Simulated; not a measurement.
# Al2Pt, PBE: a self-consistent calculation at fixed positions

Program: an electronic-structure code (development build), plane waves with its own PAW datasets. The system is an isolated atom, molecule or cluster in a periodic box.

## Input

Lengths are in Å, energies in eV and positions fractional. Keys for the starting density, mixing and convergence are left out.

```yaml
crystal:
  lattice:
    - [12.432235, 0.0, 0.0]
    - [0.0, 12.432235, 0.0]
    - [0.0, 0.0, 12.432235]
  atoms:
    - { symbol: Al, position: [0.5, 0.5, 0.5] }
    - { symbol: Pt, position: [0.5, 0.5, 0.697940982] }
    - { symbol: Al, position: [0.49998386, 0.686381977, 0.637084828] }
kpoints:
  mp_grid: { grid: [1, 1, 1], shift: [0.0, 0.0, 0.0] }
magnetization:
  spin_polarized: false
scf:
  occupations: { method: fermi_dirac }
  lower_state_search: "off"
hamiltonian:
  pseudopotentials: { kind: paw }
  xc: pbe
basis:
  ecutwfc: 420
```

## Result

- Free energy: -13593.8168 eV per cell, -4531.2723 eV per atom (its zero depends on the PAW datasets)
- Energy extrapolated to zero smearing: -13593.8165 eV per cell
- Valence electrons: 24
- k-points at the start of the run: 1
- Spin: not polarised

Electrons near each atom are the smooth valence density's integral over a sphere (radii in Å: Al 1.40, Pt 1.40). The spheres may overlap, only waves up to 11 Å⁻¹ are summed, and the values aren't ionic charges.

| Atom | Electrons |
|---|---|
| Al 1 | 1.77 |
| Pt 2 | 16.87 |
| Al 3 | 1.79 |

Long-wave Fourier components of the smooth valence density, as its integral over the cell times exp(-iG·r), in electrons:

| h k l | d, Å | Re | Im |
|---|---|---|---|
| 0 0 1 | 12.432 | -10.0 | 18.6 |
| 0 1 0 | 12.432 | -21.3 | 2.44 |
| 1 0 0 | 12.432 | -22.9 | 0.00 |
| 0 1 1 | 8.791 | 6.82 | -18.3 |
| 0 1 -1 | 8.791 | 10.1 | 15.4 |
| 1 0 1 | 8.791 | 9.44 | -17.9 |
| 1 0 -1 | 8.791 | 9.44 | 17.9 |
| 1 1 0 | 8.791 | 20.3 | -2.24 |
| 1 -1 0 | 8.791 | 20.3 | 2.24 |
| 1 1 1 | 7.178 | -6.52 | 17.6 |
| 1 1 -1 | 7.178 | -9.50 | -14.9 |
| 1 -1 1 | 7.178 | -9.50 | 14.9 |
| 1 -1 -1 | 7.178 | -6.52 | -17.6 |
| 0 0 2 | 6.216 | -11.1 | -11.8 |

This state isn't known to be the ground state.
